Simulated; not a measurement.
# DyIn3, PBEsol: a self-consistent calculation at fixed positions

Program: an electronic-structure code (development build), plane waves with its own PAW datasets. The cell is a known structure type with other elements put in, at an estimated volume. It was generated, and needn't be a real material.

## Input

Lengths are in Å, energies in eV and positions fractional. Keys for the starting density, mixing and convergence are left out.

```yaml
crystal:
  lattice:
    - [4.708296, 0.0, 0.0]
    - [0.0, 4.708296, 0.0]
    - [0.0, 0.0, 4.708296]
  atoms:
    - { symbol: Dy, position: [0.0, 0.0, 0.0] }
    - { symbol: In, position: [0.0, 0.5, 0.5] }
    - { symbol: In, position: [0.5, 0.0, 0.5] }
    - { symbol: In, position: [0.5, 0.5, 0.0] }
kpoints:
  mp_grid: { grid: [4, 4, 4], shift: [0.5, 0.5, 0.5] }
magnetization:
  spin_polarized: false
scf:
  occupations: { method: fermi_dirac }
  lower_state_search: "off"
hamiltonian:
  pseudopotentials: { kind: paw }
  xc: pbesol
basis:
  ecutwfc: 420
```

## Result

- Free energy: -27071.0887 eV per cell, -6767.7722 eV per atom (its zero depends on the PAW datasets)
- Energy extrapolated to zero smearing: -27070.6907 eV per cell
- Valence electrons: 59
- k-points at the start of the run: 4
- Spin: not polarised

Electrons near each atom are the smooth valence density's integral over a sphere (radii in Å: Dy 1.40, In 1.40). The spheres may overlap, only waves up to 11 Å⁻¹ are summed, and the values aren't ionic charges.

| Atom | Electrons |
|---|---|
| Dy 1 | 17.88 |
| In 2 | 11.42 |
| In 3 | 11.42 |
| In 4 | 11.42 |

Long-wave Fourier components of the smooth valence density, as its integral over the cell times exp(-iG·r), in electrons:

| h k l | d, Å | Re | Im |
|---|---|---|---|
| 0 0 1 | 4.708 | 5.99 | 0.00 |
| 0 1 0 | 4.708 | 5.99 | 0.00 |
| 1 0 0 | 4.708 | 5.99 | 0.00 |
| 0 1 1 | 3.329 | 5.28 | 0.00 |
| 0 1 -1 | 3.329 | 5.28 | 0.00 |
| 1 0 1 | 3.329 | 5.28 | 0.00 |
| 1 0 -1 | 3.329 | 5.28 | 0.00 |
| 1 1 0 | 3.329 | 5.28 | 0.00 |
| 1 -1 0 | 3.329 | 5.28 | 0.00 |
| 1 1 1 | 2.718 | 32.3 | 0.00 |
| 1 1 -1 | 2.718 | 32.3 | 0.00 |
| 1 -1 1 | 2.718 | 32.3 | 0.00 |
| 1 -1 -1 | 2.718 | 32.3 | 0.00 |
| 0 0 2 | 2.354 | 28.0 | 0.00 |

This state isn't known to be the ground state.
